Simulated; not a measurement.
# Hg2Rh2S2, PBE with spin-orbit coupling: a self-consistent calculation at fixed positions

Program: an electronic-structure code (development build), plane waves with its own PAW datasets. The cell is a known structure type with other elements put in, at an estimated volume. It was generated, and needn't be a real material.

## Input

Lengths are in Å, energies in eV and positions fractional. Keys for the starting density, mixing and convergence are left out.

```yaml
crystal:
  lattice:
    - [4.031535, 0.0, 0.0]
    - [0.0, 4.031535, 0.0]
    - [0.0, 0.0, 6.862664]
  atoms:
    - { symbol: Hg, position: [0.0, 0.5, 0.2] }
    - { symbol: Hg, position: [0.5, 0.0, 0.8] }
    - { symbol: Rh, position: [0.0, 0.0, 0.0], spin: 1, spin_axis: [0.0, 0.0, 1.0] }
    - { symbol: Rh, position: [0.5, 0.5, 0.0], spin: 1, spin_axis: [0.0, 0.0, 1.0] }
    - { symbol: S, position: [0.0, 0.5, 0.647] }
    - { symbol: S, position: [0.5, 0.0, 0.353] }
kpoints:
  mp_grid: { grid: [5, 5, 3], shift: [0.0, 0.0, 0.5] }
magnetization:
  noncollinear: true
  spin_orbit: true
scf:
  occupations: { method: fermi_dirac }
hamiltonian:
  pseudopotentials: { kind: paw_fr }
  xc: pbe
basis:
  ecutwfc: 420
```

## Result

- Free energy: -42315.1208 eV per cell, -7052.5201 eV per atom (its zero depends on the PAW datasets)
- Energy extrapolated to zero smearing: -42314.9860 eV per cell
- Valence electrons: 86
- k-points at the start of the run: 12
- Spin: spinor wavefunctions, with every site's spin moment under 0.01 μB

Electrons near each atom are the smooth valence density's integral over a sphere (radii in Å: Hg 1.40, Rh 1.40, S 1.32). The spheres may overlap, only waves up to 11 Å⁻¹ are summed, and the values aren't ionic charges.

| Atom | Electrons |
|---|---|
| Hg 1 | 19.01 |
| Hg 2 | 19.01 |
| Rh 3 | 16.59 |
| Rh 4 | 16.59 |
| S 5 | 4.96 |
| S 6 | 4.96 |

Long-wave Fourier components of the smooth valence density, as its integral over the cell times exp(-iG·r), in electrons:

| h k l | d, Å | Re | Im |
|---|---|---|---|
| 0 0 1 | 6.863 | 35.8 | 0.00 |
| 0 1 1 | 3.476 | 0.00 | 21.3 |
| 0 1 -1 | 3.476 | 0.00 | -21.3 |
| 1 0 1 | 3.476 | 0.00 | -21.3 |
| 1 0 -1 | 3.476 | 0.00 | 21.3 |
| 0 0 2 | 3.431 | -0.23 | 0.00 |
| 1 1 0 | 2.851 | -7.87 | 0.00 |
| 1 -1 0 | 2.851 | -7.87 | 0.00 |
| 1 1 1 | 2.633 | 14.4 | 0.00 |
| 1 1 -1 | 2.633 | 14.4 | 0.00 |
| 1 -1 1 | 2.633 | 14.4 | 0.00 |
| 1 -1 -1 | 2.633 | 14.4 | 0.00 |
| 0 1 2 | 2.613 | 0.00 | 16.7 |
| 0 1 -2 | 2.613 | 0.00 | -16.7 |

This state isn't known to be the ground state.
